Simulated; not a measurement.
# Ni3In, r2SCAN0: a self-consistent calculation at fixed positions

Program: an electronic-structure code (development build), plane waves with its own PAW datasets. The cell is a known structure type with other elements put in, at an estimated volume. It was generated, and needn't be a real material.

## Input

Lengths are in Å, energies in eV and positions fractional. Keys for the starting density, mixing and convergence are left out.

```yaml
crystal:
  lattice:
    - [0.0, 2.96992164, 2.96992164]
    - [2.96992164, 0.0, 2.96992164]
    - [2.96992164, 2.96992164, 0.0]
  atoms:
    - { symbol: Ni, position: [0.5, 0.5, 0.5], spin: 2.0 }
    - { symbol: In, position: [0.0, 0.0, 0.0] }
    - { symbol: Ni, position: [0.25, 0.25, 0.25], spin: 2.0 }
    - { symbol: Ni, position: [0.75, 0.75, 0.75], spin: 2.0 }
kpoints:
  mp_grid: { grid: [5, 5, 5], shift: [0, 0, 0] }
magnetization:
  spin_polarized: true
scf:
  occupations: { method: fermi_dirac }
hamiltonian:
  pseudopotentials: { kind: paw }
  xc: r2scan0
basis:
  ecutwfc: 500
```

## Result

- Free energy: -23139.3419 eV per cell, -5784.8355 eV per atom (its zero depends on the PAW datasets)
- Energy extrapolated to zero smearing: -23139.3396 eV per cell
- Valence electrons: 67
- k-points at the start of the run: 10
- Spin: collinear
- Total spin moment of the cell: about 2.7 μB

Electrons near each atom are the smooth valence density's integral over a sphere (radii in Å: Ni 1.38, In 1.40). The spheres may overlap, only waves up to 11 Å⁻¹ are summed, and the values aren't ionic charges. The spin moments are the program's own, from other spheres that don't overlap.

| Atom | Electrons | Spin moment, μB |
|---|---|---|
| Ni 1 | 17.75 | 1.00 |
| In 2 | 11.91 | -0.02 |
| Ni 3 | 17.82 | 0.93 |
| Ni 4 | 17.82 | 0.93 |

Long-wave Fourier components of the smooth valence density, as the integral over the cell of the density times exp(-iG·r), in electrons:

| h k l | d, Å | Re | Im |
|---|---|---|---|
| 0 0 1 | 3.429 | -6.01 | -0.02 |
| 0 1 0 | 3.429 | -6.01 | 0.02 |
| 1 0 0 | 3.429 | -6.01 | 0.02 |
| 1 1 1 | 3.429 | -6.01 | 0.02 |
| 0 1 1 | 2.970 | -6.10 | 0.00 |
| 1 0 1 | 2.970 | -6.10 | 0.00 |
| 1 1 0 | 2.970 | -6.03 | 0.02 |
| 0 1 -1 | 2.100 | 37.9 | 0.00 |
| 1 0 -1 | 2.100 | 37.9 | 0.00 |
| 1 1 2 | 2.100 | 37.7 | 0.00 |
| 1 2 1 | 2.100 | 37.9 | 0.00 |
| 1 -1 0 | 2.100 | 37.7 | 0.00 |
| 2 1 1 | 2.100 | 37.9 | 0.00 |
| 0 1 2 | 1.791 | -5.49 | 0.14 |

This state isn't known to be the ground state.
